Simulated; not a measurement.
# NiO3Bi, r2SCAN: a self-consistent calculation at fixed positions

Program: an electronic-structure code (development build), plane waves with its own PAW datasets. The cell is a known structure type with other elements put in, at an estimated volume. It was generated, and needn't be a real material.

## Input

Lengths are in Å, energies in eV and positions fractional. Keys for the starting density, mixing and convergence are left out.

```yaml
crystal:
  lattice:
    - [3.94832674, 0.0, 0.0]
    - [0.0, 3.94832674, 0.0]
    - [0.0, 0.0, 3.94832674]
  atoms:
    - { symbol: Ni, position: [0.0, 0.0, 0.0], spin: 3.0 }
    - { symbol: O, position: [0.5, 0.0, 0.0] }
    - { symbol: O, position: [0.0, 0.5, 0.0] }
    - { symbol: O, position: [0.0, 0.0, 0.5] }
    - { symbol: Bi, position: [0.5, 0.5, 0.5] }
kpoints:
  mp_grid: { grid: [5, 5, 5], shift: [0.5, 0.5, 0.5] }
magnetization:
  spin_polarized: true
scf:
  occupations: { method: gaussian, width: 0.0612 }
hamiltonian:
  pseudopotentials: { kind: paw }
  xc: r2scan
basis:
  ecutwfc: 500
```

## Result

- Free energy: -19958.9836 eV per cell, -3991.7967 eV per atom (its zero depends on the PAW datasets)
- Energy extrapolated to zero smearing: -19958.9824 eV per cell
- Valence electrons: 51
- k-points at the start of the run: 10
- Spin: collinear
- Total spin moment of the cell: about 1.0 μB

Electrons near each atom are the smooth valence density's integral over a sphere (radii in Å: Ni 1.38, O 0.95, Bi 1.40). The spheres may overlap, only waves up to 11 Å⁻¹ are summed, and the values aren't ionic charges. The spin moments are the program's own, from other spheres that don't overlap.

| Atom | Electrons | Spin moment, μB |
|---|---|---|
| Ni 1 | 18.09 | 1.06 |
| O 2 | 5.61 | -0.03 |
| O 3 | 5.61 | -0.03 |
| O 4 | 5.61 | -0.03 |
| Bi 5 | 12.28 | 0.00 |

Long-wave Fourier components of the smooth valence density, as the integral over the cell of the density times exp(-iG·r), in electrons:

| h k l | d, Å | Re | Im |
|---|---|---|---|
| 0 0 1 | 3.948 | 10.2 | 0.00 |
| 0 1 0 | 3.948 | 10.2 | 0.00 |
| 1 0 0 | 3.948 | 10.2 | 0.00 |
| 0 1 1 | 2.792 | 15.8 | 0.00 |
| 0 1 -1 | 2.792 | 15.8 | 0.00 |
| 1 0 1 | 2.792 | 15.8 | 0.00 |
| 1 0 -1 | 2.792 | 15.8 | 0.00 |
| 1 1 0 | 2.792 | 15.8 | 0.00 |
| 1 -1 0 | 2.792 | 15.8 | 0.00 |
| 1 1 1 | 2.280 | -4.67 | 0.00 |
| 1 1 -1 | 2.280 | -4.67 | 0.00 |
| 1 -1 1 | 2.280 | -4.67 | 0.00 |
| 1 -1 -1 | 2.280 | -4.67 | 0.00 |
| 0 0 2 | 1.974 | 23.5 | 0.00 |

This state isn't known to be the ground state.
